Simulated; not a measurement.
# K3Ag3As2, PBE: a self-consistent calculation at fixed positions

Program: an electronic-structure code (development build), plane waves with its own PAW datasets. The cell is strained, with displaced atoms. It was generated, and needn't be a real material.

## Input

Lengths are in Å, energies in eV and positions fractional. Keys for the starting density, mixing and convergence are left out.

```yaml
crystal:
  lattice:
    - [3.07058, 5.19732, -0.015151]
    - [-2.78939, 5.034974, 0.037249]
    - [-2.945376, 1.639364, 7.014408]
  atoms:
    - { symbol: K, position: [0.481642, 0.019988, 0.48307] }
    - { symbol: Ag, position: [0.505802, 0.489267, 0.994188] }
    - { symbol: Ag, position: [0.96318, 0.501445, 0.013995] }
    - { symbol: Ag, position: [0.564278, 0.951091, 0.997669] }
    - { symbol: K, position: [0.076385, 0.835679, 0.2562] }
    - { symbol: K, position: [0.89938, 0.118518, 0.729144] }
    - { symbol: As, position: [0.685335, 0.546581, 0.255413] }
    - { symbol: As, position: [0.219216, 0.53741, 0.712306] }
kpoints:
  mp_grid: { grid: [4, 4, 3], shift: [0.5, 0.5, 0.0] }
magnetization:
  spin_polarized: false
scf:
  occupations: { method: methfessel_paxton, width: 0.103 }
  lower_state_search: "off"
hamiltonian:
  pseudopotentials: { kind: paw }
  xc: pbe
basis:
  ecutwfc: 420
```

## Result

- Free energy: -37098.1906 eV per cell, -4637.2738 eV per atom (its zero depends on the PAW datasets)
- Energy extrapolated to zero smearing: -37098.1906 eV per cell
- Valence electrons: 114
- k-points at the start of the run: 24
- Spin: not polarised

Electrons near each atom are the smooth valence density's integral over a sphere (radii in Å: K 1.40, Ag 1.40, As 1.40). The spheres may overlap, only waves up to 11 Å⁻¹ are summed, and the values aren't ionic charges.

| Atom | Electrons |
|---|---|
| K 1 | 7.82 |
| Ag 2 | 18.16 |
| Ag 3 | 18.19 |
| Ag 4 | 18.43 |
| K 5 | 7.89 |
| K 6 | 7.90 |
| As 7 | 14.45 |
| As 8 | 13.99 |

Long-wave Fourier components of the smooth valence density, as its integral over the cell times exp(-iG·r), in electrons:

| h k l | d, Å | Re | Im |
|---|---|---|---|
| 0 0 1 | 6.984 | 39.6 | -1.85 |
| 1 0 0 | 5.035 | -13.0 | 9.96 |
| 1 1 0 | 4.959 | -7.78 | 1.53 |
| 0 1 1 | 4.848 | -9.73 | 6.28 |
| 1 0 -1 | 4.686 | -26.5 | 8.02 |
| 1 1 1 | 4.602 | -30.6 | -1.65 |
| 0 1 0 | 4.454 | -25.5 | 10.6 |
| 1 0 1 | 3.667 | 6.30 | 16.8 |
| 1 1 -1 | 3.648 | 9.73 | -5.76 |
| 0 1 2 | 3.635 | 4.13 | 2.45 |
| 0 0 2 | 3.492 | 14.8 | -5.20 |
| 1 0 -2 | 3.285 | -20.7 | 13.8 |
| 1 1 2 | 3.248 | -24.7 | -1.69 |
| 0 1 -1 | 3.174 | -25.4 | 1.97 |

This state isn't known to be the ground state.
